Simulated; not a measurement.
# SbMg2Na3O6, PBE: a self-consistent calculation at fixed positions

Program: an electronic-structure code (development build), plane waves with its own PAW datasets. The cell is a known structure type with other elements put in, then strained and with its atoms displaced. It was generated, and needn't be a real material.

## Input

Lengths are in Å, energies in eV and positions fractional. Keys for the starting density, mixing and convergence are left out.

```yaml
crystal:
  lattice:
    - [2.59163, 4.670513, -0.018479]
    - [2.646867, -4.702487, -0.080923]
    - [1.870615, -0.046376, -5.428255]
  atoms:
    - { symbol: Sb, position: [0.054465, 0.023545, 0.001671] }
    - { symbol: Mg, position: [0.691537, 0.341149, 0.996185] }
    - { symbol: Mg, position: [0.30729, 0.624832, 0.018818] }
    - { symbol: Na, position: [0.472848, 0.530332, 0.473249] }
    - { symbol: Na, position: [0.855429, 0.230486, 0.495568] }
    - { symbol: Na, position: [0.205579, 0.883838, 0.510221] }
    - { symbol: O, position: [0.641614, 0.910814, 0.223426] }
    - { symbol: O, position: [0.037663, 0.340548, 0.793947] }
    - { symbol: O, position: [0.399865, 0.065201, 0.767109] }
    - { symbol: O, position: [0.945812, 0.618972, 0.171479] }
    - { symbol: O, position: [0.778835, 0.760015, 0.775979] }
    - { symbol: O, position: [0.204206, 0.232241, 0.210724] }
kpoints:
  mp_grid: { grid: [4, 4, 4], shift: [0.5, 0.0, 0.0] }
magnetization:
  spin_polarized: false
scf:
  occupations: { method: fermi_dirac }
  lower_state_search: "off"
hamiltonian:
  pseudopotentials: { kind: paw }
  xc: pbe
basis:
  ecutwfc: 420
```

## Result

- Free energy: -18201.7018 eV per cell, -1516.8085 eV per atom (its zero depends on the PAW datasets)
- Energy extrapolated to zero smearing: -18201.7018 eV per cell
- Valence electrons: 98
- k-points at the start of the run: 32
- Spin: not polarised

Electrons near each atom are the smooth valence density's integral over a sphere (radii in Å: Sb 1.40, Mg 1.40, Na 1.40, O 0.95). The spheres may overlap, only waves up to 11 Å⁻¹ are summed, and the values aren't ionic charges.

| Atom | Electrons |
|---|---|
| Sb 1 | 14.30 |
| Mg 2 | 9.53 |
| Mg 3 | 9.64 |
| Na 4 | 8.79 |
| Na 5 | 8.64 |
| Na 6 | 8.68 |
| O 7 | 5.73 |
| O 8 | 5.79 |
| O 9 | 5.73 |
| O 10 | 5.82 |
| O 11 | 5.65 |
| O 12 | 5.90 |

Long-wave Fourier components of the smooth valence density, as its integral over the cell times exp(-iG·r), in electrons:

| h k l | d, Å | Re | Im |
|---|---|---|---|
| 0 0 1 | 5.391 | 13.6 | -1.24 |
| 1 -1 0 | 4.686 | 4.40 | 1.34 |
| 0 1 0 | 4.369 | 3.51 | -3.75 |
| 1 0 0 | 4.344 | 8.94 | -4.43 |
| 0 1 1 | 4.070 | 2.72 | 1.50 |
| 1 0 1 | 4.016 | 7.35 | -0.07 |
| 1 -1 -1 | 3.560 | -0.49 | -0.31 |
| 1 -1 1 | 3.514 | 7.73 | -4.85 |
| 1 0 -1 | 2.978 | 7.24 | -0.75 |
| 0 1 -1 | 2.972 | -2.88 | -3.57 |
| 0 1 2 | 2.700 | -1.15 | -3.40 |
| 0 0 2 | 2.696 | 18.2 | -2.25 |
| 1 0 2 | 2.674 | -1.68 | -8.67 |
| 1 -2 0 | 2.646 | 1.68 | -12.3 |

This state isn't known to be the ground state.
